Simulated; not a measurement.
# Fe4C4O12, PBE: a self-consistent calculation at fixed positions

Program: an electronic-structure code (development build), plane waves with its own PAW datasets. The cell matches entry 9015075 of the Crystallography Open Database, at 1.032 times its volume per atom.

## Input

Lengths are in Å, energies in eV and positions fractional. Keys for the starting density, mixing and convergence are left out.

```yaml
crystal:
  lattice:
    - [2.2978691, -1.32668089, 9.35719785]
    - [-2.2978691, 1.32667079, 4.67859892]
    - [2.2978691, 3.98002246, 0.0]
  atoms:
    - { symbol: Fe, position: [0.0, 0.0, 0.0], spin: 4.0 }
    - { symbol: Fe, position: [0.5, 0.0, 0.5], spin: 4.0 }
    - { symbol: Fe, position: [0.0, 0.5, 0.5], spin: -4.0 }
    - { symbol: Fe, position: [0.5, 0.5, 0.0], spin: -4.0 }
    - { symbol: C, position: [0.25, 0.25, 0.0] }
    - { symbol: C, position: [0.75, 0.25, 0.5] }
    - { symbol: C, position: [0.25, 0.75, 0.5] }
    - { symbol: C, position: [0.75, 0.75, 0.0] }
    - { symbol: O, position: [0.38935, 0.9713, 0.13935] }
    - { symbol: O, position: [0.88935, 0.9713, 0.63935] }
    - { symbol: O, position: [0.11065, 0.5287, 0.13935] }
    - { symbol: O, position: [0.61065, 0.5287, 0.63935] }
    - { symbol: O, position: [0.25, 0.25, 0.7213] }
    - { symbol: O, position: [0.75, 0.25, 0.2213] }
    - { symbol: O, position: [0.11065, 0.0287, 0.36065] }
    - { symbol: O, position: [0.61065, 0.0287, 0.86065] }
    - { symbol: O, position: [0.38935, 0.4713, 0.36065] }
    - { symbol: O, position: [0.88935, 0.4713, 0.86065] }
    - { symbol: O, position: [0.25, 0.75, 0.7787] }
    - { symbol: O, position: [0.75, 0.75, 0.2787] }
kpoints:
  mp_grid: { grid: [3, 5, 4], shift: [0.0, 0.0, 0.0] }
magnetization:
  spin_polarized: true
scf:
  occupations: { method: fermi_dirac }
hamiltonian:
  pseudopotentials: { kind: paw }
  xc: pbe
basis:
  ecutwfc: 420
```

## Result

- Free energy: -25727.2966 eV per cell, -1286.3648 eV per atom (its zero depends on the PAW datasets)
- Energy extrapolated to zero smearing: -25727.0073 eV per cell
- Valence electrons: 152
- k-points at the start of the run: 31
- Spin: collinear
- Total spin moment of the cell: about 0.0 μB

Electrons near each atom are the smooth valence density's integral over a sphere (radii in Å: Fe 1.40, C 1.06, O 0.95). The spheres may overlap, only waves up to 11 Å⁻¹ are summed, and the values aren't ionic charges. The spin moments are the program's own, from other spheres that don't overlap.

| Atom | Electrons | Spin moment, μB |
|---|---|---|
| Fe 1 | 15.83 | 3.21 |
| Fe 2 | 15.83 | 3.21 |
| Fe 3 | 15.83 | -3.21 |
| Fe 4 | 15.83 | -3.21 |
| C 5 | 6.05 | 0.00 |
| C 6 | 6.05 | 0.00 |
| C 7 | 6.05 | 0.00 |
| C 8 | 6.05 | 0.00 |
| O 9 | 6.03 | 0.00 |
| O 10 | 6.03 | 0.00 |
| O 11 | 6.03 | 0.00 |
| O 12 | 6.03 | 0.00 |
| O 13 | 6.03 | 0.00 |
| O 14 | 6.03 | 0.00 |
| O 15 | 6.03 | 0.00 |
| O 16 | 6.03 | 0.00 |
| O 17 | 6.03 | 0.00 |
| O 18 | 6.03 | 0.00 |
| O 19 | 6.03 | 0.00 |
| O 20 | 6.03 | 0.00 |

Long-wave Fourier components of the smooth valence density, as its integral over the cell times exp(-iG·r), in electrons:

| h k l | d, Å | Re | Im |
|---|---|---|---|
| 2 0 0 | 3.462 | 27.1 | 0.00 |
| 1 1 -1 | 3.462 | 27.1 | 0.00 |
| 1 1 1 | 3.462 | 27.1 | 0.00 |
| 3 1 -1 | 2.632 | 59.3 | 0.00 |
| 3 1 1 | 2.632 | 59.3 | 0.00 |
| 2 2 0 | 2.632 | 59.3 | 0.00 |
| 4 2 0 | 2.339 | -10.9 | 0.00 |
| 1 -1 1 | 2.298 | 25.0 | 0.00 |
| 1 -1 -1 | 2.298 | 25.0 | 0.00 |
| 0 0 2 | 2.298 | 25.0 | 0.00 |
| 3 0 1 | 2.062 | -29.4 | 0.00 |
| 1 2 -1 | 2.062 | 29.4 | 0.00 |
| 3 0 -1 | 2.062 | 29.4 | 0.00 |
| 2 1 -2 | 2.062 | -29.4 | 0.00 |

This state isn't known to be the ground state.
